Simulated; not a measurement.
# O2SeSm2, r2SCAN +U with spin-orbit coupling: a self-consistent calculation at fixed positions

Program: an electronic-structure code (development build), plane waves with its own PAW datasets. The cell is a known structure type with other elements put in, at an estimated volume. It was generated, and needn't be a real material.

## Input

Lengths are in Å, energies in eV and positions fractional. Keys for the starting density, mixing and convergence are left out.

```yaml
crystal:
  lattice:
    - [2.014088, 3.488502, 0.0]
    - [-2.014088, 3.488502, 0.0]
    - [0.0, 0.0, 7.078443]
  atoms:
    - { symbol: O, position: [0.3333, 0.3334, 0.62] }
    - { symbol: O, position: [0.6667, 0.6666, 0.38] }
    - { symbol: Se, position: [0.0, 0.0, 0.0] }
    - { symbol: Sm, position: [0.3333, 0.3334, 0.29], spin: 5, spin_axis: [0.0, 0.0, 1.0] }
    - { symbol: Sm, position: [0.6667, 0.6666, 0.71], spin: -5, spin_axis: [0.0, 0.0, 1.0] }
kpoints:
  mp_grid: { grid: [5, 5, 3], shift: [0.0, 0.0, 0.0] }
magnetization:
  noncollinear: true
  spin_orbit: true
scf:
  occupations: { method: fermi_dirac, width: 0.0112 }
hamiltonian:
  pseudopotentials: { kind: paw_fr }
  xc: r2scan
  hubbard:
    projectors: all-electron-ortho-atomic
    sites: [{ species: Sm, l: f, u_eff: 2.3 }]
basis:
  ecutwfc: 500
```

## Result

- Free energy: -23103.1672 eV per cell, -4620.6334 eV per atom (its zero depends on the PAW datasets)
- Energy extrapolated to zero smearing: -23103.1672 eV per cell
- Valence electrons: 60
- k-points at the start of the run: 40
- Spin: spinor wavefunctions
- Total spin moment of the cell: about (0.0, 0.0, 0.0) μB

Electrons near each atom are the smooth valence density's integral over a sphere (radii in Å: O 0.95, Se 1.40, Sm 1.40). The spheres may overlap, only waves up to 11 Å⁻¹ are summed, and the values aren't ionic charges. The spin moments are the program's own, under a smooth weight round each atom that overlaps its neighbours', so an atom can show some of a neighbour's spin and they needn't add up to the total.

| Atom | Electrons | Spin moment (x, y, z), μB |
|---|---|---|
| O 1 | 5.69 | 0.00, 0.00, -0.01 |
| O 2 | 5.69 | 0.00, 0.00, 0.01 |
| Se 3 | 15.18 | 0.00, 0.00, 0.00 |
| Sm 4 | 13.54 | 0.00, 0.00, 4.80 |
| Sm 5 | 13.54 | 0.00, 0.00, -4.80 |

Eigenvalues of the Hubbard occupation matrices (spin and orbital together):

- Sm 4 4f: 0.01 0.01 0.01 0.01 0.01 0.01 0.02 0.03 0.06 1.00 1.00 1.00 1.00 1.00
- Sm 5 4f: 0.01 0.01 0.01 0.01 0.01 0.01 0.02 0.03 0.06 1.00 1.00 1.00 1.00 1.00

Long-wave Fourier components of the smooth valence density, as its integral over the cell times exp(-iG·r), in electrons:

| h k l | d, Å | Re | Im |
|---|---|---|---|
| 0 0 1 | 7.078 | -0.39 | 0.00 |
| 0 0 2 | 3.539 | -4.54 | 0.00 |
| 0 1 0 | 3.489 | -2.88 | 0.00 |
| 1 0 0 | 3.489 | -2.86 | 0.00 |
| 1 1 0 | 3.489 | -2.86 | 0.00 |
| 0 1 1 | 3.129 | 7.60 | 0.00 |
| 0 1 -1 | 3.129 | 26.4 | 0.00 |
| 1 0 1 | 3.129 | 7.59 | 0.00 |
| 1 0 -1 | 3.129 | 26.4 | 0.00 |
| 1 1 1 | 3.129 | 26.4 | 0.00 |
| 1 1 -1 | 3.129 | 7.59 | 0.00 |
| 0 1 2 | 2.485 | 14.4 | 0.00 |
| 0 1 -2 | 2.485 | 16.3 | 0.00 |
| 1 0 2 | 2.485 | 14.4 | 0.00 |

This state isn't known to be the ground state. An open f shell has many self-consistent states, and a run often ends in a higher one.
